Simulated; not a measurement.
# Rb2Na2F12, r2SCAN: a self-consistent calculation at fixed positions

Program: an electronic-structure code (development build), plane waves with its own PAW datasets. The cell is a known structure type with other elements put in, at an estimated volume. It was generated, and needn't be a real material.

## Input

Lengths are in Å, energies in eV and positions fractional. Keys for the starting density, mixing and convergence are left out.

```yaml
crystal:
  lattice:
    - [3.94991, 5.901578, 0.0]
    - [3.94991, -5.901578, 0.0]
    - [0.0, 0.0, -5.752677]
  atoms:
    - { symbol: Rb, position: [0.25, 0.75, 0.5468] }
    - { symbol: Rb, position: [0.75, 0.25, 0.4532] }
    - { symbol: Na, position: [0.5, 0.0, 0.0] }
    - { symbol: Na, position: [0.0, 0.5, 0.0] }
    - { symbol: F, position: [0.4294, 0.5706, 0.8541] }
    - { symbol: F, position: [0.0706, 0.9294, 0.8541] }
    - { symbol: F, position: [0.5706, 0.4294, 0.1459] }
    - { symbol: F, position: [0.9294, 0.0706, 0.1459] }
    - { symbol: F, position: [0.6855, 0.9263, 0.7524] }
    - { symbol: F, position: [0.8145, 0.5737, 0.7524] }
    - { symbol: F, position: [0.9263, 0.6855, 0.2476] }
    - { symbol: F, position: [0.5737, 0.8145, 0.2476] }
    - { symbol: F, position: [0.3145, 0.0737, 0.2476] }
    - { symbol: F, position: [0.1855, 0.4263, 0.2476] }
    - { symbol: F, position: [0.0737, 0.3145, 0.7524] }
    - { symbol: F, position: [0.4263, 0.1855, 0.7524] }
kpoints:
  mp_grid: { grid: [3, 3, 3], shift: [0.5, 0.5, 0.0] }
magnetization:
  spin_polarized: false
scf:
  occupations: { method: fermi_dirac }
  lower_state_search: "off"
hamiltonian:
  pseudopotentials: { kind: paw }
  xc: r2scan
basis:
  ecutwfc: 500
```

## Result

- Free energy: -19228.2633 eV per cell, -1201.7665 eV per atom (its zero depends on the PAW datasets)
- Energy extrapolated to zero smearing: -19227.6104 eV per cell
- Valence electrons: 120
- k-points at the start of the run: 8
- Spin: not polarised

Electrons near each atom are the smooth valence density's integral over a sphere (radii in Å: Rb 1.40, Na 1.40, F 0.96). The spheres may overlap, only waves up to 11 Å⁻¹ are summed, and the values aren't ionic charges.

| Atom | Electrons |
|---|---|
| Rb 1 | 7.48 |
| Rb 2 | 7.48 |
| Na 3 | 8.58 |
| Na 4 | 8.58 |
| F 5 | 6.35 |
| F 6 | 6.35 |
| F 7 | 6.35 |
| F 8 | 6.35 |
| F 9 | 6.47 |
| F 10 | 6.47 |
| F 11 | 6.47 |
| F 12 | 6.47 |
| F 13 | 6.47 |
| F 14 | 6.47 |
| F 15 | 6.47 |
| F 16 | 6.47 |

Long-wave Fourier components of the smooth valence density, as its integral over the cell times exp(-iG·r), in electrons:

| h k l | d, Å | Re | Im |
|---|---|---|---|
| 1 -1 0 | 5.902 | -10.1 | 0.00 |
| 0 0 1 | 5.753 | 19.2 | 0.00 |
| 0 1 1 | 4.327 | -0.03 | 0.00 |
| 0 1 -1 | 4.327 | 0.03 | 0.00 |
| 1 0 1 | 4.327 | 0.03 | 0.00 |
| 1 0 -1 | 4.327 | -0.03 | 0.00 |
| 1 -1 1 | 4.119 | 5.52 | 0.00 |
| 1 -1 -1 | 4.119 | 5.52 | 0.00 |
| 1 1 0 | 3.950 | -16.9 | 0.00 |
| 0 2 0 | 3.283 | 16.7 | 0.00 |
| 2 0 0 | 3.283 | 16.7 | 0.00 |
| 1 1 1 | 3.256 | -9.64 | 0.00 |
| 1 1 -1 | 3.256 | -9.64 | 0.00 |
| 1 -2 1 | 3.004 | 2.63 | 0.00 |

This state isn't known to be the ground state.
